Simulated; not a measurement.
# Sr2H2Te2, a composed functional: a self-consistent calculation at fixed positions

Program: an electronic-structure code (development build), plane waves with its own PAW datasets. The cell is a known structure type with other elements put in, then strained and with its atoms displaced. It was generated, and needn't be a real material.

## Input

Lengths are in Å, energies in eV and positions fractional. Keys for the starting density, mixing and convergence are left out.

```yaml
crystal:
  lattice:
    - [4.352035, 0.110539, -0.116205]
    - [0.110539, 4.177246, -0.007555]
    - [-0.224647, -0.014606, 8.121862]
  atoms:
    - { symbol: Sr, position: [0.018013, 0.51663, 0.206429] }
    - { symbol: Sr, position: [0.489384, 0.042218, 0.82207] }
    - { symbol: H, position: [0.019151, 0.013477, 0.993845] }
    - { symbol: H, position: [0.501278, 0.536985, 0.017473] }
    - { symbol: Te, position: [0.970701, 0.535421, 0.703331] }
    - { symbol: Te, position: [0.499358, 0.01367, 0.279572] }
kpoints:
  mp_grid: { grid: [4, 4, 3], shift: [0.0, 0.0, 0.5] }
magnetization:
  spin_polarized: false
scf:
  occupations: { method: fermi_dirac }
  lower_state_search: "off"
hamiltonian:
  pseudopotentials: { kind: paw }
  xc: { exchange: pbe, correlation: lyp }
basis:
  ecutwfc: 420
```

## Result

- Free energy: -21073.5170 eV per cell, -3512.2528 eV per atom (its zero depends on the PAW datasets)
- Energy extrapolated to zero smearing: -21073.4620 eV per cell
- Valence electrons: 54
- k-points at the start of the run: 26
- Spin: not polarised

Electrons near each atom are the smooth valence density's integral over a sphere (radii in Å: Sr 1.40, H 0.66, Te 1.40). The spheres may overlap, only waves up to 11 Å⁻¹ are summed, and the values aren't ionic charges.

| Atom | Electrons |
|---|---|
| Sr 1 | 8.12 |
| Sr 2 | 8.09 |
| H 3 | 0.60 |
| H 4 | 0.60 |
| Te 5 | 14.17 |
| Te 6 | 14.21 |

Long-wave Fourier components of the smooth valence density, as its integral over the cell times exp(-iG·r), in electrons:

| h k l | d, Å | Re | Im |
|---|---|---|---|
| 0 0 1 | 8.113 | 1.16 | -0.99 |
| 1 0 0 | 4.343 | -0.23 | 0.90 |
| 0 1 0 | 4.173 | 0.07 | 0.74 |
| 0 0 2 | 4.056 | -28.2 | -0.69 |
| 1 0 -1 | 3.918 | 0.21 | -12.1 |
| 1 0 1 | 3.745 | -4.37 | 9.83 |
| 0 1 -1 | 3.713 | 3.32 | 9.70 |
| 0 1 1 | 3.709 | 0.67 | -11.5 |
| 1 1 0 | 3.090 | -27.0 | 2.77 |
| 1 0 -2 | 3.048 | -0.97 | 13.8 |
| 1 -1 0 | 2.934 | -24.7 | -5.72 |
| 1 1 -1 | 2.926 | 2.09 | -0.33 |
| 0 1 -2 | 2.911 | -2.51 | -14.8 |
| 0 1 2 | 2.906 | 2.72 | 13.7 |

This state isn't known to be the ground state.
